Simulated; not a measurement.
# La4PdC7, a composed functional: a self-consistent calculation at fixed positions

Program: an electronic-structure code (development build), plane waves with its own PAW datasets. The cell is a known structure type with other elements put in, at an estimated volume. It was generated, and needn't be a real material.

## Input

Lengths are in Å, energies in eV and positions fractional. Keys for the starting density, mixing and convergence are left out.

```yaml
crystal:
  lattice:
    - [0.0, 4.03543509, 0.0]
    - [6.74994647, -2.01771755, 0.0]
    - [-0.24105212, 2.01771755, -6.87815052]
  atoms:
    - { symbol: La, position: [0.747, 0.34, 0.846] }
    - { symbol: La, position: [0.253, 0.66, 0.154] }
    - { symbol: La, position: [0.5839, 0.7789, 0.6111] }
    - { symbol: La, position: [0.4161, 0.2211, 0.3889] }
    - { symbol: Pd, position: [0.0, 0.0, 0.0] }
    - { symbol: C, position: [0.5, 0.0, 0.0] }
    - { symbol: C, position: [0.3673, 0.4245, 0.6899] }
    - { symbol: C, position: [0.6327, 0.5755, 0.3101] }
    - { symbol: C, position: [0.0875, 0.2876, 0.1126] }
    - { symbol: C, position: [0.9125, 0.7124, 0.8874] }
    - { symbol: C, position: [0.7961, 0.146, 0.5538] }
    - { symbol: C, position: [0.2039, 0.854, 0.4462] }
kpoints:
  mp_grid: { grid: [5, 3, 3], shift: [0.5, 0.5, 0.0] }
magnetization:
  spin_polarized: false
scf:
  occupations: { method: gaussian, width: 0.011 }
  lower_state_search: "off"
hamiltonian:
  pseudopotentials: { kind: paw }
  xc: { exchange: b88, correlation: pbe }
basis:
  ecutwfc: 420
```

## Result

- Free energy: -33835.2608 eV per cell, -2819.6051 eV per atom (its zero depends on the PAW datasets)
- Energy extrapolated to zero smearing: -33835.2602 eV per cell
- Valence electrons: 90
- k-points at the start of the run: 23
- Spin: not polarised

Electrons near each atom are the smooth valence density's integral over a sphere (radii in Å: La 1.40, Pd 1.40, C 1.06). The spheres may overlap, only waves up to 11 Å⁻¹ are summed, and the values aren't ionic charges.

| Atom | Electrons |
|---|---|
| La 1 | 8.57 |
| La 2 | 8.57 |
| La 3 | 8.51 |
| La 4 | 8.51 |
| Pd 5 | 17.81 |
| C 6 | 3.65 |
| C 7 | 3.55 |
| C 8 | 3.55 |
| C 9 | 3.48 |
| C 10 | 3.48 |
| C 11 | 3.55 |
| C 12 | 3.55 |

Long-wave Fourier components of the smooth valence density, as its integral over the cell times exp(-iG·r), in electrons:

| h k l | d, Å | Re | Im |
|---|---|---|---|
| 0 0 1 | 6.878 | 12.4 | 0.00 |
| 0 1 0 | 6.746 | 9.92 | 0.00 |
| 0 1 -1 | 4.903 | 7.61 | 0.00 |
| 0 1 1 | 4.734 | 10.4 | 0.00 |
| 1 0 0 | 3.732 | 3.30 | 0.00 |
| 1 -1 1 | 3.732 | 3.29 | 0.00 |
| 1 0 1 | 3.712 | 8.72 | 0.00 |
| 1 -1 0 | 3.712 | 8.72 | 0.00 |
| 0 0 2 | 3.439 | 14.5 | 0.00 |
| 0 2 0 | 3.373 | -1.02 | 0.00 |
| 0 1 -2 | 3.108 | 14.9 | 0.00 |
| 0 2 -1 | 3.071 | 24.0 | 0.00 |
| 0 1 2 | 3.021 | 27.1 | 0.00 |
| 0 2 1 | 2.987 | 6.31 | 0.00 |

This state isn't known to be the ground state.
